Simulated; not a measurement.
# PbF3Cr, PBE: a self-consistent calculation at fixed positions

Program: an electronic-structure code (development build), plane waves with its own PAW datasets. The cell is a known structure type with other elements put in, at an estimated volume. It was generated, and needn't be a real material.

## Input

Lengths are in Å, energies in eV and positions fractional. Keys for the starting density, mixing and convergence are left out.

```yaml
crystal:
  lattice:
    - [4.279743, 0.0, 0.0]
    - [0.0, 4.279743, 0.0]
    - [0.0, 0.0, 4.279743]
  atoms:
    - { symbol: Pb, position: [0.0, 0.0, 0.0] }
    - { symbol: F, position: [0.5, 0.0, 0.0] }
    - { symbol: F, position: [0.0, 0.5, 0.0] }
    - { symbol: F, position: [0.0, 0.0, 0.5] }
    - { symbol: Cr, position: [0.5, 0.5, 0.5] }
kpoints:
  mp_grid: { grid: [4, 4, 4], shift: [0.5, 0.5, 0.5] }
magnetization:
  spin_polarized: false
scf:
  occupations: { method: cold, width: 0.0791 }
  lower_state_search: "off"
hamiltonian:
  pseudopotentials: { kind: paw }
  xc: pbe
basis:
  ecutwfc: 420
```

## Result

- Free energy: -17701.2852 eV per cell, -3540.2570 eV per atom (its zero depends on the PAW datasets)
- Energy extrapolated to zero smearing: -17701.2737 eV per cell
- Valence electrons: 49
- k-points at the start of the run: 4
- Spin: not polarised

Electrons near each atom are the smooth valence density's integral over a sphere (radii in Å: Pb 1.40, F 0.96, Cr 1.40). The spheres may overlap, only waves up to 11 Å⁻¹ are summed, and the values aren't ionic charges.

| Atom | Electrons |
|---|---|
| Pb 1 | 12.33 |
| F 2 | 6.74 |
| F 3 | 6.74 |
| F 4 | 6.74 |
| Cr 5 | 12.59 |

Long-wave Fourier components of the smooth valence density, as its integral over the cell times exp(-iG·r), in electrons:

| h k l | d, Å | Re | Im |
|---|---|---|---|
| 0 0 1 | 4.280 | 4.97 | 0.00 |
| 0 1 0 | 4.280 | 4.97 | 0.00 |
| 1 0 0 | 4.280 | 4.97 | 0.00 |
| 0 1 1 | 3.026 | 11.5 | 0.00 |
| 0 1 -1 | 3.026 | 11.5 | 0.00 |
| 1 0 1 | 3.026 | 11.5 | 0.00 |
| 1 0 -1 | 3.026 | 11.5 | 0.00 |
| 1 1 0 | 3.026 | 11.5 | 0.00 |
| 1 -1 0 | 3.026 | 11.5 | 0.00 |
| 1 1 1 | 2.471 | -16.7 | 0.00 |
| 1 1 -1 | 2.471 | -16.7 | 0.00 |
| 1 -1 1 | 2.471 | -16.7 | 0.00 |
| 1 -1 -1 | 2.471 | -16.7 | 0.00 |
| 0 0 2 | 2.140 | 25.1 | 0.00 |

This state isn't known to be the ground state.
